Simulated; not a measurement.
# Rb2O2Co, r2SCAN50: a self-consistent calculation at fixed positions

Program: an electronic-structure code (development build), plane waves with its own PAW datasets. The cell is a known structure type with other elements put in, at an estimated volume. It was generated, and needn't be a real material.

## Input

Lengths are in Å, energies in eV and positions fractional. Keys for the starting density, mixing and convergence are left out.

```yaml
crystal:
  lattice:
    - [0.0, 4.132416, 0.0]
    - [4.132416, 0.0, 0.0]
    - [2.066208, 2.066208, -6.520012]
  atoms:
    - { symbol: Rb, position: [0.3451, 0.3451, 0.3098], spin: 0.0 }
    - { symbol: Rb, position: [0.6549, 0.6549, 0.6902], spin: 0.0 }
    - { symbol: O, position: [0.1273, 0.1273, 0.7454], spin: 0.0 }
    - { symbol: O, position: [0.8727, 0.8727, 0.2546], spin: 0.0 }
    - { symbol: Co, position: [0.0, 0.0, 0.0], spin: 3.0 }
kpoints:
  mp_grid: { grid: [3, 3, 2], shift: [0, 0, 0] }
magnetization:
  spin_polarized: true
scf:
  occupations: { method: methfessel_paxton, width: 0.0985 }
hamiltonian:
  pseudopotentials: { kind: paw }
  xc: r2scan50
basis:
  ecutwfc: 500
```

## Result

The hybrid ran on the mesh above. Its free energy and density were then corrected to a 5×5×3 mesh, by adding the change that an r2SCAN run showed between the two meshes.

- Free energy: -12819.5214 eV per cell, -2563.9043 eV per atom (its zero depends on the PAW datasets)
- Valence electrons: 47
- k-points at the start of the run: 8
- Spin: collinear
- Total spin moment of the cell: about 3.0 μB

Electrons near each atom are the smooth valence density's integral over a sphere (radii in Å: Rb 1.40, O 0.95, Co 1.39). The spheres may overlap, only waves up to 11 Å⁻¹ are summed, and the values aren't ionic charges. The spin moments are the program's own, from other spheres that don't overlap.

| Atom | Electrons | Spin moment, μB |
|---|---|---|
| Rb 1 | 7.47 | -0.01 |
| Rb 2 | 7.47 | -0.01 |
| O 3 | 5.79 | 0.18 |
| O 4 | 5.79 | 0.18 |
| Co 5 | 17.76 | 2.46 |

Long-wave Fourier components of the smooth valence density, as its integral over the cell times exp(-iG·r), in electrons:

| h k l | d, Å | Re | Im |
|---|---|---|---|
| 0 0 1 | 6.520 | 9.84 | 0.00 |
| 0 1 0 | 3.939 | 15.0 | 0.00 |
| 0 1 1 | 3.939 | 15.0 | 0.00 |
| 1 0 0 | 3.939 | 15.0 | 0.00 |
| 1 0 1 | 3.939 | 15.0 | 0.00 |
| 0 0 2 | 3.260 | -3.84 | 0.00 |
| 0 1 2 | 2.995 | 13.7 | 0.00 |
| 0 1 -1 | 2.995 | 13.7 | 0.00 |
| 1 0 2 | 2.995 | 13.7 | 0.00 |
| 1 0 -1 | 2.995 | 13.7 | 0.00 |
| 1 1 1 | 2.922 | 29.3 | 0.00 |
| 1 -1 0 | 2.922 | 29.3 | 0.00 |
| 1 1 0 | 2.667 | 8.74 | 0.00 |
| 1 1 2 | 2.667 | 8.74 | 0.00 |

This state isn't known to be the ground state. A hybrid can settle in a wrong state on a partly filled d or f shell, so these values are doubtful.
